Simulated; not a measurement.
# GdPd2Al3, r2SCAN: a self-consistent calculation at fixed positions

Program: an electronic-structure code (development build), plane waves with its own PAW datasets. The cell is strained, with displaced atoms. It was generated, and needn't be a real material.

## Input

Lengths are in Å, energies in eV and positions fractional. Keys for the starting density, mixing and convergence are left out.

```yaml
crystal:
  lattice:
    - [5.231233, -0.002798, -0.075415]
    - [-2.618039, 4.7915, 0.005231]
    - [-0.058656, -0.029167, 4.216684]
  atoms:
    - { symbol: Gd, position: [0.996566, 0.996889, 0.998907] }
    - { symbol: Pd, position: [0.332918, 0.68736, 0.986498] }
    - { symbol: Pd, position: [0.65713, 0.328389, 0.019149] }
    - { symbol: Al, position: [0.515208, 0.99098, 0.487987] }
    - { symbol: Al, position: [0.498534, 0.496008, 0.517287] }
    - { symbol: Al, position: [0.006227, 0.499285, 0.488243] }
kpoints:
  mp_grid: { grid: [4, 4, 4], shift: [0.0, 0.0, 0.5] }
magnetization:
  spin_polarized: false
scf:
  occupations: { method: fermi_dirac, width: 0.012 }
  lower_state_search: standard
hamiltonian:
  pseudopotentials: { kind: paw }
  xc: r2scan
basis:
  ecutwfc: 500
```

## Result

- Free energy: -24935.8172 eV per cell, -4155.9695 eV per atom (its zero depends on the PAW datasets)
- Valence electrons: 63
- Spin: not polarised

Electrons near each atom are the smooth valence density's integral over a sphere (radii in Å: Gd 1.40, Pd 1.40, Al 1.40). The spheres may overlap, only waves up to 11 Å⁻¹ are summed, and the values aren't ionic charges.

| Atom | Electrons |
|---|---|
| Gd 1 | 15.83 |
| Pd 2 | 17.53 |
| Pd 3 | 17.51 |
| Al 4 | 2.32 |
| Al 5 | 2.32 |
| Al 6 | 2.34 |

Long-wave Fourier components of the smooth valence density, as its integral over the cell times exp(-iG·r), in electrons:

| h k l | d, Å | Re | Im |
|---|---|---|---|
| 0 1 0 | 4.790 | -0.38 | 0.96 |
| 1 -1 0 | 4.593 | -3.74 | -0.98 |
| 1 0 0 | 4.588 | -3.21 | -0.11 |
| 0 0 1 | 4.215 | 37.9 | -0.48 |
| 0 1 -1 | 3.186 | 3.56 | 0.46 |
| 1 0 -1 | 3.154 | -3.22 | -0.53 |
| 0 1 1 | 3.143 | -1.01 | 1.05 |
| 1 -1 -1 | 3.134 | 0.56 | -1.45 |
| 1 -1 1 | 3.078 | -3.63 | -0.83 |
| 1 0 1 | 3.056 | 0.95 | 0.08 |
| 1 -2 0 | 2.727 | 30.4 | 2.68 |
| 1 1 0 | 2.724 | 30.6 | 0.03 |
| 2 -1 0 | 2.615 | 29.5 | 2.50 |
| 0 2 0 | 2.395 | -3.23 | 1.52 |

This state isn't known to be the ground state.
